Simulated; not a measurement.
# HoFe3Se7, r2SCAN: a self-consistent calculation at fixed positions

Program: an electronic-structure code (development build), plane waves with its own PAW datasets. The cell is a known structure type with other elements put in, then strained and with its atoms displaced. It was generated, and needn't be a real material.

## Input

Lengths are in Å, energies in eV and positions fractional. Keys for the starting density, mixing and convergence are left out.

```yaml
crystal:
  lattice:
    - [-0.000387, 5.20155, -0.022777]
    - [5.466046, -2.61988, 4.224832]
    - [5.534933, 2.61905, -4.315372]
  atoms:
    - { symbol: Ho, position: [0.005929, 0.002213, 0.005478] }
    - { symbol: Fe, position: [0.393517, 0.617331, 0.863027] }
    - { symbol: Fe, position: [0.379055, 0.157365, 0.348211] }
    - { symbol: Fe, position: [0.102505, 0.584736, 0.399307] }
    - { symbol: Se, position: [0.697419, 0.793041, 0.409148] }
    - { symbol: Se, position: [0.745088, 0.628746, 0.188147] }
    - { symbol: Se, position: [0.062024, 0.270883, 0.199662] }
    - { symbol: Se, position: [0.033409, 0.798029, 0.732086] }
    - { symbol: Se, position: [0.468916, 0.29652, 0.714968] }
    - { symbol: Se, position: [0.09357, 0.295177, 0.701927] }
    - { symbol: Se, position: [0.436915, 0.951778, 0.054208] }
kpoints:
  mp_grid: { grid: [4, 3, 3], shift: [0.0, 0.0, 0.0] }
magnetization:
  spin_polarized: false
scf:
  occupations: { method: fermi_dirac }
  lower_state_search: standard
hamiltonian:
  pseudopotentials: { kind: paw }
  xc: r2scan
basis:
  ecutwfc: 500
```

## Result

- Free energy: -63123.8204 eV per cell, -5738.5291 eV per atom (its zero depends on the PAW datasets)
- Energy extrapolated to zero smearing: -63123.4553 eV per cell
- Valence electrons: 181
- k-points at the start of the run: 19
- Spin: not polarised

Electrons near each atom are the smooth valence density's integral over a sphere (radii in Å: Ho 1.40, Fe 1.40, Se 1.40). The spheres may overlap, only waves up to 11 Å⁻¹ are summed, and the values aren't ionic charges.

| Atom | Electrons |
|---|---|
| Ho 1 | 19.40 |
| Fe 2 | 14.88 |
| Fe 3 | 14.93 |
| Fe 4 | 14.88 |
| Se 5 | 15.19 |
| Se 6 | 15.27 |
| Se 7 | 15.03 |
| Se 8 | 14.94 |
| Se 9 | 15.54 |
| Se 10 | 15.50 |
| Se 11 | 15.13 |

Long-wave Fourier components of the smooth valence density, as its integral over the cell times exp(-iG·r), in electrons:

| h k l | d, Å | Re | Im |
|---|---|---|---|
| 0 0 1 | 6.788 | 10.5 | -7.68 |
| 0 1 0 | 6.681 | 5.30 | 5.31 |
| 0 1 1 | 5.500 | 28.0 | -2.55 |
| 1 -1 0 | 4.703 | 30.7 | -0.92 |
| 1 0 1 | 4.702 | 19.5 | -4.23 |
| 1 -1 1 | 4.456 | 8.28 | 12.5 |
| 1 0 0 | 4.422 | 13.5 | -23.5 |
| 0 1 -1 | 4.258 | 17.2 | 10.9 |
| 1 0 2 | 3.477 | 4.20 | -8.23 |
| 1 -1 -1 | 3.461 | 7.39 | 3.50 |
| 1 -2 0 | 3.448 | 3.37 | -10.8 |
| 1 1 1 | 3.432 | 6.08 | 15.7 |
| 0 0 2 | 3.394 | -23.0 | 7.87 |
| 0 1 2 | 3.388 | 8.01 | 14.2 |

This state isn't known to be the ground state.
